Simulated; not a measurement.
# S4Cu2Sc2, PBE: a self-consistent calculation at fixed positions

Program: an electronic-structure code (development build), plane waves with its own PAW datasets. The cell is strained, with displaced atoms. It was generated, and needn't be a real material.

## Input

Lengths are in Å, energies in eV and positions fractional. Keys for the starting density, mixing and convergence are left out.

```yaml
crystal:
  lattice:
    - [5.512875, 3.157338, 0.023865]
    - [-1.819395, 3.125763, -0.009137]
    - [1.873692, 3.139878, 5.832024]
  atoms:
    - { symbol: S, position: [0.246791, 0.655752, 0.803299] }
    - { symbol: S, position: [0.764622, 0.069164, 0.806307] }
    - { symbol: S, position: [0.239503, 0.878151, 0.257362] }
    - { symbol: S, position: [0.71427, 0.363768, 0.241902] }
    - { symbol: Cu, position: [0.413079, 0.790253, 0.430688] }
    - { symbol: Cu, position: [0.960315, 0.302003, 0.413054] }
    - { symbol: Sc, position: [0.009072, 0.990232, 0.010839] }
    - { symbol: Sc, position: [0.493537, 0.440393, 0.046739] }
kpoints:
  mp_grid: { grid: [3, 5, 3], shift: [0.5, 0.5, 0.0] }
magnetization:
  spin_polarized: false
scf:
  occupations: { method: fermi_dirac }
  lower_state_search: "off"
hamiltonian:
  pseudopotentials: { kind: paw }
  xc: pbe
basis:
  ecutwfc: 420
```

## Result

- Free energy: -21138.1583 eV per cell, -2642.2698 eV per atom (its zero depends on the PAW datasets)
- Energy extrapolated to zero smearing: -21138.1582 eV per cell
- Valence electrons: 84
- k-points at the start of the run: 23
- Spin: not polarised

Electrons near each atom are the smooth valence density's integral over a sphere (radii in Å: S 1.32, Cu 1.40, Sc 1.40). The spheres may overlap, only waves up to 11 Å⁻¹ are summed, and the values aren't ionic charges.

| Atom | Electrons |
|---|---|
| S 1 | 5.67 |
| S 2 | 5.52 |
| S 3 | 6.02 |
| S 4 | 5.64 |
| Cu 5 | 19.12 |
| Cu 6 | 18.63 |
| Sc 7 | 10.03 |
| Sc 8 | 10.06 |

Long-wave Fourier components of the smooth valence density, as the integral over the cell of the density times exp(-iG·r), in electrons:

| h k l | d, Å | Re | Im |
|---|---|---|---|
| 0 0 1 | 5.824 | -9.56 | -20.1 |
| 1 0 1 | 5.595 | -2.27 | 4.99 |
| 1 0 0 | 5.559 | 1.77 | -5.70 |
| 0 1 0 | 3.459 | 0.77 | -0.71 |
| 0 1 1 | 3.449 | -1.85 | 0.34 |
| 1 0 2 | 3.324 | 2.77 | 2.60 |
| 1 0 -1 | 3.302 | 1.08 | 3.44 |
| 2 0 1 | 3.176 | 0.94 | -30.2 |
| 1 -1 0 | 3.152 | -13.0 | 19.6 |
| 1 1 1 | 3.134 | -9.40 | 25.0 |
| 0 0 2 | 2.912 | 18.2 | 22.6 |
| 2 0 2 | 2.798 | 13.0 | 20.8 |
| 1 -1 1 | 2.782 | 28.7 | -13.9 |
| 2 0 0 | 2.780 | 21.6 | 18.0 |

This state isn't known to be the ground state.
